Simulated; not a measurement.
# ErS, PBE: a self-consistent calculation at fixed positions

Program: an electronic-structure code (development build), plane waves with its own PAW datasets. The cell is strained, with displaced atoms. It was generated, and needn't be a real material.

## Input

Lengths are in Å, energies in eV and positions fractional. Keys for the starting density, mixing and convergence are left out.

```yaml
crystal:
  lattice:
    - [-0.053862, 2.694292, 2.738677]
    - [2.718266, -0.038959, 2.723773]
    - [2.702989, 2.664111, -0.023681]
  atoms:
    - { symbol: Er, position: [0.08536, 0.968497, 0.991957] }
    - { symbol: S, position: [0.469527, 0.48324, 0.471051] }
kpoints:
  mp_grid: { grid: [6, 6, 6], shift: [0.0, 0.5, 0.5] }
magnetization:
  spin_polarized: false
scf:
  occupations: { method: fermi_dirac }
  lower_state_search: "off"
hamiltonian:
  pseudopotentials: { kind: paw }
  xc: pbe
basis:
  ecutwfc: 420
```

## Result

- Free energy: -12991.7238 eV per cell, -6495.8619 eV per atom (its zero depends on the PAW datasets)
- Energy extrapolated to zero smearing: -12991.4711 eV per cell
- Valence electrons: 28
- k-points at the start of the run: 108
- Spin: not polarised

Electrons near each atom are the smooth valence density's integral over a sphere (radii in Å: Er 1.40, S 1.32). The spheres may overlap, only waves up to 11 Å⁻¹ are summed, and the values aren't ionic charges.

| Atom | Electrons |
|---|---|
| Er 1 | 20.29 |
| S 2 | 5.64 |

Long-wave Fourier components of the smooth valence density, as its integral over the cell times exp(-iG·r), in electrons:

| h k l | d, Å | Re | Im |
|---|---|---|---|
| 1 0 0 | 3.186 | 10.1 | -8.36 |
| 0 1 0 | 3.163 | 11.9 | 2.67 |
| 0 0 1 | 3.139 | 12.1 | 0.23 |
| 1 1 1 | 3.103 | 11.8 | -5.60 |
| 1 1 0 | 2.743 | 15.1 | -3.88 |
| 0 1 1 | 2.737 | 15.5 | 4.02 |
| 1 0 1 | 2.698 | 14.0 | -5.50 |
| 1 0 -1 | 1.951 | 9.03 | -5.51 |
| 1 -1 0 | 1.946 | 8.07 | -6.57 |
| 0 1 -1 | 1.927 | 10.3 | 1.37 |
| 1 2 1 | 1.924 | 10.3 | -0.51 |
| 2 1 1 | 1.920 | 7.14 | -6.75 |
| 1 1 2 | 1.897 | 9.82 | -1.88 |
| 1 -1 -1 | 1.666 | 5.50 | -5.71 |

This state isn't known to be the ground state.
